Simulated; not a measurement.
# Ti6HgTl, PBE +U: a self-consistent calculation at fixed positions

Program: an electronic-structure code (development build), plane waves with its own PAW datasets. The cell is a crystal's, with a point defect. It was generated, and needn't be a real material.

## Input

Lengths are in Å, energies in eV and positions fractional. Keys for the starting density, mixing and convergence are left out.

```yaml
crystal:
  lattice:
    - [5.219213, -0.014966, -0.072985]
    - [-0.014966, 5.390155, 0.018735]
    - [-0.072985, 0.018735, 5.314871]
  atoms:
    - { symbol: Ti, position: [0.23592, 0.99463, 0.489527] }
    - { symbol: Ti, position: [0.490996, 0.757453, 0.999687] }
    - { symbol: Ti, position: [0.758794, 0.998933, 0.520921] }
    - { symbol: Ti, position: [0.494159, 0.237824, 0.015104] }
    - { symbol: Ti, position: [0.98049, 0.503091, 0.769709] }
    - { symbol: Ti, position: [0.014076, 0.495991, 0.24098] }
    - { symbol: Hg, position: [0.012095, 0.997602, 0.990183] }
    - { symbol: Tl, position: [0.521522, 0.514349, 0.49417] }
kpoints:
  mp_grid: { grid: [4, 4, 4], shift: [0.5, 0.5, 0.5] }
magnetization:
  spin_polarized: false
scf:
  occupations: { method: fermi_dirac }
  lower_state_search: "off"
hamiltonian:
  pseudopotentials: { kind: paw }
  xc: pbe
  hubbard:
    projectors: all-electron-ortho-atomic
    sites: [{ species: Ti, l: d, u_eff: 5.48 }]
basis:
  ecutwfc: 420
```

## Result

- Free energy: -40224.5986 eV per cell, -5028.0748 eV per atom (its zero depends on the PAW datasets)
- Energy extrapolated to zero smearing: -40224.5277 eV per cell
- Valence electrons: 105
- k-points at the start of the run: 32
- Spin: not polarised

Electrons near each atom are the smooth valence density's integral over a sphere (radii in Å: Ti 1.40, Hg 1.40, Tl 1.40). The spheres may overlap, only waves up to 11 Å⁻¹ are summed, and the values aren't ionic charges.

| Atom | Electrons |
|---|---|
| Ti 1 | 10.83 |
| Ti 2 | 10.80 |
| Ti 3 | 10.84 |
| Ti 4 | 10.79 |
| Ti 5 | 10.83 |
| Ti 6 | 10.82 |
| Hg 7 | 18.95 |
| Tl 8 | 11.69 |

Eigenvalues of the Hubbard occupation matrices (for one spin):

- Ti 1 3d: 0.06 0.15 0.16 0.21 0.84
- Ti 2 3d: 0.06 0.12 0.16 0.41 0.65
- Ti 3 3d: 0.05 0.13 0.17 0.38 0.68
- Ti 4 3d: 0.06 0.14 0.16 0.19 0.86
- Ti 5 3d: 0.06 0.13 0.15 0.43 0.64
- Ti 6 3d: 0.06 0.15 0.17 0.20 0.85

Long-wave Fourier components of the smooth valence density, as its integral over the cell times exp(-iG·r), in electrons:

| h k l | d, Å | Re | Im |
|---|---|---|---|
| 0 1 0 | 5.390 | 7.86 | 1.60 |
| 0 0 1 | 5.313 | 8.41 | 0.36 |
| 1 0 0 | 5.218 | 7.95 | -0.42 |
| 0 1 1 | 3.797 | 4.51 | 0.94 |
| 1 0 -1 | 3.775 | 9.75 | -4.92 |
| 0 1 -1 | 3.771 | 6.87 | -2.56 |
| 1 -1 0 | 3.759 | 5.97 | -1.95 |
| 1 1 0 | 3.739 | 6.47 | -3.15 |
| 1 0 1 | 3.672 | 2.87 | -0.98 |
| 1 -1 -1 | 3.105 | 2.52 | -1.57 |
| 1 1 -1 | 3.079 | 1.90 | 0.04 |
| 1 1 1 | 3.036 | 2.85 | 1.36 |
| 1 -1 1 | 3.034 | 2.04 | -0.19 |
| 0 2 0 | 2.695 | 31.6 | -0.50 |

A later search on this cell and these settings reached a lower state, so the state above isn't the ground state.
